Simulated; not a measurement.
# Mo5NaSe8, a composed functional: a self-consistent calculation at fixed positions

Program: an electronic-structure code (development build), plane waves with its own PAW datasets. The cell is a crystal's, with a point defect. It was generated, and needn't be a real material.

## Input

Lengths are in Å, energies in eV and positions fractional. Keys for the starting density, mixing and convergence are left out.

```yaml
crystal:
  lattice:
    - [4.641351, 2.75872, 3.577727]
    - [-4.785748, 2.725343, 3.778303]
    - [-0.101105, -5.358025, 3.588837]
  atoms:
    - { symbol: Mo, position: [0.411593, 0.530031, 0.213342] }
    - { symbol: Mo, position: [0.236146, 0.418372, 0.577651] }
    - { symbol: Mo, position: [0.561867, 0.281531, 0.428204] }
    - { symbol: Mo, position: [0.784978, 0.59555, 0.467185] }
    - { symbol: Mo, position: [0.441816, 0.769683, 0.61025] }
    - { symbol: Na, position: [0.933183, 0.963638, 0.000354] }
    - { symbol: Se, position: [0.756352, 0.347289, 0.112719] }
    - { symbol: Se, position: [0.128028, 0.780401, 0.350876] }
    - { symbol: Se, position: [0.389623, 0.142202, 0.745479] }
    - { symbol: Se, position: [0.273188, 0.622907, 0.886556] }
    - { symbol: Se, position: [0.896069, 0.268849, 0.627672] }
    - { symbol: Se, position: [0.619354, 0.927152, 0.261526] }
    - { symbol: Se, position: [0.229746, 0.20673, 0.193848] }
    - { symbol: Se, position: [0.762555, 0.753914, 0.752958] }
kpoints:
  mp_grid: { grid: [3, 3, 3], shift: [0.0, 0.0, 0.0] }
magnetization:
  spin_polarized: false
scf:
  occupations: { method: fermi_dirac }
  lower_state_search: "off"
hamiltonian:
  pseudopotentials: { kind: paw }
  xc:
    exchange: { pbe: { weight: 1.0, kappa: 0.648, mu: 0.1129 } }
    correlation: { pbe: { weight: 1.0, beta: 0.0881 } }
basis:
  ecutwfc: 420
```

## Result

- Free energy: -69096.1228 eV per cell, -4935.4373 eV per atom (its zero depends on the PAW datasets)
- Energy extrapolated to zero smearing: -69095.9920 eV per cell
- Valence electrons: 207
- k-points at the start of the run: 14
- Spin: not polarised

Electrons near each atom are the smooth valence density's integral over a sphere (radii in Å: Mo 1.40, Na 1.40, Se 1.40). The spheres may overlap, only waves up to 11 Å⁻¹ are summed, and the values aren't ionic charges.

| Atom | Electrons |
|---|---|
| Mo 1 | 13.02 |
| Mo 2 | 13.01 |
| Mo 3 | 13.24 |
| Mo 4 | 13.11 |
| Mo 5 | 13.03 |
| Na 6 | 8.58 |
| Se 7 | 15.02 |
| Se 8 | 15.08 |
| Se 9 | 15.19 |
| Se 10 | 15.48 |
| Se 11 | 15.23 |
| Se 12 | 15.02 |
| Se 13 | 15.12 |
| Se 14 | 15.75 |

Long-wave Fourier components of the smooth valence density, as its integral over the cell times exp(-iG·r), in electrons:

| h k l | d, Å | Re | Im |
|---|---|---|---|
| 0 1 0 | 6.676 | -16.9 | -1.15 |
| 1 0 0 | 6.464 | -20.4 | -3.78 |
| 0 0 1 | 6.438 | -24.6 | -6.47 |
| 1 -1 0 | 4.710 | 2.80 | 6.19 |
| 1 0 -1 | 4.700 | 4.67 | -8.41 |
| 0 1 -1 | 4.668 | 17.5 | -0.26 |
| 0 1 1 | 4.601 | 1.48 | -3.68 |
| 1 1 0 | 4.580 | -1.49 | 6.97 |
| 1 0 1 | 4.435 | 7.28 | 0.00 |
| 1 -1 -1 | 3.861 | 19.8 | 7.75 |
| 1 1 -1 | 3.826 | 7.81 | 22.4 |
| 1 -1 1 | 3.745 | -3.21 | 6.21 |
| 1 1 1 | 3.645 | 19.7 | -9.96 |
| 0 2 0 | 3.338 | -36.9 | 3.56 |

This state isn't known to be the ground state.
